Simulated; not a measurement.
# BaYNi2C5, LDA: a self-consistent calculation at fixed positions

Program: an electronic-structure code (development build), plane waves with its own PAW datasets. The cell is a known structure type with other elements put in, at an estimated volume. It was generated, and needn't be a real material.

## Input

Lengths are in Å, energies in eV and positions fractional. Keys for the starting density, mixing and convergence are left out.

```yaml
crystal:
  lattice:
    - [3.897139, 0.0, 0.0]
    - [0.0, 3.897139, 0.0]
    - [0.0, 0.0, 7.511831]
  atoms:
    - { symbol: Ba, position: [0.0, 0.0, 0.0] }
    - { symbol: "Y", position: [0.0, 0.0, 0.5] }
    - { symbol: Ni, position: [0.5, 0.5, 0.2593] }
    - { symbol: Ni, position: [0.5, 0.5, 0.7407] }
    - { symbol: C, position: [0.5, 0.5, 0.0] }
    - { symbol: C, position: [0.0, 0.5, 0.3122] }
    - { symbol: C, position: [0.5, 0.0, 0.3122] }
    - { symbol: C, position: [0.0, 0.5, 0.6878] }
    - { symbol: C, position: [0.5, 0.0, 0.6878] }
kpoints:
  mp_grid: { grid: [5, 5, 3], shift: [0.0, 0.0, 0.0] }
magnetization:
  spin_polarized: false
scf:
  occupations: { method: fermi_dirac }
  lower_state_search: "off"
hamiltonian:
  pseudopotentials: { kind: paw }
  xc: lda
basis:
  ecutwfc: 420
```

## Result

- Free energy: -22277.0113 eV per cell, -2475.2235 eV per atom (its zero depends on the PAW datasets)
- Energy extrapolated to zero smearing: -22276.9035 eV per cell
- Valence electrons: 77
- k-points at the start of the run: 12
- Spin: not polarised

Electrons near each atom are the smooth valence density's integral over a sphere (radii in Å: Ba 1.40, Y 1.40, Ni 1.38, C 1.06). The spheres may overlap, only waves up to 11 Å⁻¹ are summed, and the values aren't ionic charges.

| Atom | Electrons |
|---|---|
| Ba 1 | 7.49 |
| Y 2 | 9.32 |
| Ni 3 | 18.46 |
| Ni 4 | 18.46 |
| C 5 | 3.50 |
| C 6 | 3.52 |
| C 7 | 3.52 |
| C 8 | 3.52 |
| C 9 | 3.52 |

Long-wave Fourier components of the smooth valence density, as its integral over the cell times exp(-iG·r), in electrons:

| h k l | d, Å | Re | Im |
|---|---|---|---|
| 0 0 1 | 7.512 | -5.23 | 0.00 |
| 0 1 0 | 3.897 | -20.9 | 0.00 |
| 1 0 0 | 3.897 | -20.9 | 0.00 |
| 0 0 2 | 3.756 | -23.0 | 0.00 |
| 0 1 1 | 3.459 | -2.80 | 0.00 |
| 0 1 -1 | 3.459 | -2.80 | 0.00 |
| 1 0 1 | 3.459 | -2.80 | 0.00 |
| 1 0 -1 | 3.459 | -2.80 | 0.00 |
| 1 1 0 | 2.756 | 27.4 | 0.00 |
| 1 -1 0 | 2.756 | 27.4 | 0.00 |
| 0 1 2 | 2.704 | 30.9 | 0.00 |
| 0 1 -2 | 2.704 | 30.9 | 0.00 |
| 1 0 2 | 2.704 | 30.9 | 0.00 |
| 1 0 -2 | 2.704 | 30.9 | 0.00 |

This state isn't known to be the ground state.
